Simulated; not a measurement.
# KZn4P3, r2SCAN: a self-consistent calculation at fixed positions

Program: an electronic-structure code (development build), plane waves with its own PAW datasets. The cell is strained, with displaced atoms. It was generated, and needn't be a real material.

## Input

Lengths are in Å, energies in eV and positions fractional. Keys for the starting density, mixing and convergence are left out.

```yaml
crystal:
  lattice:
    - [4.187239, 0.00098, -0.019693]
    - [-2.09277, 3.602014, 0.031653]
    - [-0.056034, -2.330741, 11.847975]
  atoms:
    - { symbol: K, position: [0.522715, 0.97182, 0.516378] }
    - { symbol: Zn, position: [0.333475, 0.606775, 0.902368] }
    - { symbol: Zn, position: [0.691185, 0.384517, 0.072769] }
    - { symbol: Zn, position: [0.124399, 0.227231, 0.299647] }
    - { symbol: Zn, position: [0.893702, 0.828782, 0.742033] }
    - { symbol: P, position: [0.178164, 0.403282, 0.732578] }
    - { symbol: P, position: [0.819097, 0.554583, 0.305635] }
    - { symbol: P, position: [0.978405, 0.021477, 0.995974] }
kpoints:
  mp_grid: { grid: [5, 5, 2], shift: [0.5, 0.5, 0.0] }
magnetization:
  spin_polarized: false
scf:
  occupations: { method: fermi_dirac }
  lower_state_search: "off"
hamiltonian:
  pseudopotentials: { kind: paw }
  xc: r2scan
basis:
  ecutwfc: 500
```

## Result

- Free energy: -17124.2564 eV per cell, -2140.5321 eV per atom (its zero depends on the PAW datasets)
- Energy extrapolated to zero smearing: -17124.2550 eV per cell
- Valence electrons: 72
- k-points at the start of the run: 26
- Spin: not polarised

Electrons near each atom are the smooth valence density's integral over a sphere (radii in Å: K 1.40, Zn 1.40, P 1.39). The spheres may overlap, only waves up to 11 Å⁻¹ are summed, and the values aren't ionic charges.

| Atom | Electrons |
|---|---|
| K 1 | 7.84 |
| Zn 2 | 11.51 |
| Zn 3 | 11.04 |
| Zn 4 | 11.29 |
| Zn 5 | 11.41 |
| P 6 | 4.98 |
| P 7 | 4.50 |
| P 8 | 4.49 |

Long-wave Fourier components of the smooth valence density, as the integral over the cell of the density times exp(-iG·r), in electrons:

| h k l | d, Å | Re | Im |
|---|---|---|---|
| 0 0 1 | 11.861 | 9.93 | 3.32 |
| 0 0 2 | 5.931 | -5.07 | 7.21 |
| 0 0 3 | 3.954 | 8.97 | -3.21 |
| 1 -1 0 | 3.606 | 8.28 | 4.91 |
| 1 0 0 | 3.602 | 4.76 | 1.03 |
| 0 1 -1 | 3.580 | 5.68 | -2.69 |
| 1 0 -1 | 3.550 | -2.16 | 2.49 |
| 0 1 0 | 3.539 | -4.60 | -1.31 |
| 1 -1 1 | 3.537 | -3.85 | -0.14 |
| 1 -1 -1 | 3.369 | 5.77 | -4.45 |
| 1 0 1 | 3.351 | -1.02 | 1.29 |
| 0 1 -2 | 3.325 | 3.78 | 1.89 |
| 1 0 -2 | 3.230 | -36.1 | 0.65 |
| 0 1 1 | 3.230 | -34.1 | 2.75 |

This state isn't known to be the ground state.
